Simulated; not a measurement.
# Cu2Bi2Sr2, r2SCAN0: a self-consistent calculation at fixed positions

Program: an electronic-structure code (development build), plane waves with its own PAW datasets. The cell is a known structure type with other elements put in, then strained and with its atoms displaced. It was generated, and needn't be a real material.

## Input

Lengths are in Å, energies in eV and positions fractional. Keys for the starting density, mixing and convergence are left out.

```yaml
crystal:
  lattice:
    - [4.697228, -0.050088, -0.018329]
    - [-2.391992, 4.100597, 0.048761]
    - [-0.036604, 0.091308, 9.280281]
  atoms:
    - { symbol: Cu, position: [0.344701, 0.647636, 0.769746] }
    - { symbol: Cu, position: [0.735683, 0.405092, 0.250468] }
    - { symbol: Bi, position: [0.332959, 0.635531, 0.234959] }
    - { symbol: Bi, position: [0.709204, 0.353641, 0.772297] }
    - { symbol: Sr, position: [0.9925, 0.011144, 0.995922] }
    - { symbol: Sr, position: [0.072415, 0.037056, 0.503517] }
kpoints:
  mp_grid: { grid: [3, 3, 1], shift: [0, 0, 0] }
magnetization:
  spin_polarized: false
scf:
  occupations: { method: fermi_dirac, width: 0.066 }
hamiltonian:
  pseudopotentials: { kind: paw }
  xc: r2scan0
basis:
  ecutwfc: 500
```

## Result

The hybrid ran on the mesh above. Its free energy and density were then corrected to a 5×5×2 mesh, by adding the change that an r2SCAN run showed between the two meshes.

- Free energy: -45188.8669 eV per cell, -7531.4778 eV per atom (its zero depends on the PAW datasets)
- Valence electrons: 88
- k-points at the start of the run: 5
- Spin: not polarised

Electrons near each atom are the smooth valence density's integral over a sphere (radii in Å: Cu 1.40, Bi 1.40, Sr 1.40). The spheres may overlap, only waves up to 11 Å⁻¹ are summed, and the values aren't ionic charges.

| Atom | Electrons |
|---|---|
| Cu 1 | 18.44 |
| Cu 2 | 18.51 |
| Bi 3 | 13.09 |
| Bi 4 | 13.06 |
| Sr 5 | 7.98 |
| Sr 6 | 7.91 |

Long-wave Fourier components of the smooth valence density, as the integral over the cell of the density times exp(-iG·r), in electrons:

| h k l | d, Å | Re | Im |
|---|---|---|---|
| 0 0 1 | 9.279 | 5.53 | 0.17 |
| 0 0 2 | 4.639 | -41.8 | 5.31 |
| 1 -1 0 | 4.107 | -11.0 | 2.20 |
| 0 1 0 | 4.074 | -24.5 | 1.58 |
| 1 0 0 | 4.032 | -6.82 | 1.38 |
| 1 -1 -1 | 3.778 | 10.3 | 3.66 |
| 0 1 1 | 3.757 | -8.85 | 6.64 |
| 1 -1 1 | 3.733 | -13.6 | 3.66 |
| 0 1 -1 | 3.704 | 4.14 | -2.36 |
| 1 0 1 | 3.702 | 9.87 | -3.15 |
| 1 0 -1 | 3.694 | -12.5 | 6.38 |
| 1 -1 -2 | 3.100 | 29.0 | -0.44 |
| 0 0 3 | 3.093 | -10.8 | 2.09 |
| 0 1 2 | 3.091 | 40.3 | -6.98 |

This state isn't known to be the ground state.
